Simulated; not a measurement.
# N2H8ClF, r2SCAN: a self-consistent calculation at fixed positions

Program: an electronic-structure code (development build), plane waves with its own PAW datasets. The cell is a crystal's, with a point defect. It was generated, and needn't be a real material.

## Input

Lengths are in Å, energies in eV and positions fractional. Keys for the starting density, mixing and convergence are left out.

```yaml
crystal:
  lattice:
    - [4.712491, -0.012338, 0.102521]
    - [-2.366931, 4.032616, -0.003083]
    - [0.16543, 0.089767, 7.419846]
  atoms:
    - { symbol: "N", position: [0.335255, 0.668236, 0.370508] }
    - { symbol: "N", position: [0.672527, 0.336598, 0.875109] }
    - { symbol: H, position: [0.328631, 0.661469, 0.229407] }
    - { symbol: H, position: [0.663595, 0.329642, 0.733099] }
    - { symbol: H, position: [0.454558, 0.532867, 0.423351] }
    - { symbol: H, position: [0.917266, 0.460312, 0.923786] }
    - { symbol: H, position: [0.45303, 0.917224, 0.426819] }
    - { symbol: H, position: [0.543241, 0.459744, 0.918584] }
    - { symbol: H, position: [0.085763, 0.54709, 0.422256] }
    - { symbol: H, position: [0.531889, 0.082538, 0.91352] }
    - { symbol: Cl, position: [0.33907, 0.670186, 0.999924] }
    - { symbol: F, position: [0.664688, 0.332474, 0.494681] }
kpoints:
  mp_grid: { grid: [5, 5, 3], shift: [0.5, 0.0, 0.5] }
magnetization:
  spin_polarized: false
scf:
  occupations: { method: fermi_dirac }
  lower_state_search: "off"
hamiltonian:
  pseudopotentials: { kind: paw }
  xc: r2scan
total_charge: -1
basis:
  ecutwfc: 500
```

## Result

- Free energy: -2791.8867 eV per cell, -232.6572 eV per atom (its zero depends on the PAW datasets)
- Energy extrapolated to zero smearing: -2791.8568 eV per cell
- Valence electrons: 33
- k-points at the start of the run: 38
- Spin: not polarised

Electrons near each atom are the smooth valence density's integral over a sphere (radii in Å: N 1.02, H 0.66, Cl 1.28, F 0.96). The spheres may overlap, only waves up to 11 Å⁻¹ are summed, and the values aren't ionic charges.

| Atom | Electrons |
|---|---|
| N 1 | 5.56 |
| N 2 | 5.63 |
| H 3 | 0.95 |
| H 4 | 0.88 |
| H 5 | 0.78 |
| H 6 | 0.88 |
| H 7 | 0.81 |
| H 8 | 0.90 |
| H 9 | 0.87 |
| H 10 | 0.93 |
| Cl 11 | 6.47 |
| F 12 | 6.71 |

Long-wave Fourier components of the smooth valence density, as its integral over the cell times exp(-iG·r), in electrons:

| h k l | d, Å | Re | Im |
|---|---|---|---|
| 0 0 1 | 7.413 | -0.54 | -0.23 |
| 1 -1 0 | 4.076 | -11.7 | -1.26 |
| 1 0 0 | 4.054 | -11.8 | 1.28 |
| 0 1 0 | 4.026 | -11.6 | -1.16 |
| 0 0 2 | 3.706 | 11.2 | 11.2 |
| 1 0 1 | 3.635 | -5.63 | -3.02 |
| 1 -1 1 | 3.611 | 7.06 | 3.49 |
| 0 1 1 | 3.574 | 7.00 | 3.53 |
| 1 -1 -1 | 3.533 | -5.50 | 3.27 |
| 0 1 -1 | 3.502 | -5.48 | 3.24 |
| 1 0 -1 | 3.484 | 7.08 | -3.24 |
| 1 0 2 | 2.807 | -4.80 | -2.30 |
| 1 -1 2 | 2.778 | -3.75 | -6.31 |
| 0 1 2 | 2.760 | -3.80 | -6.22 |

This state isn't known to be the ground state.
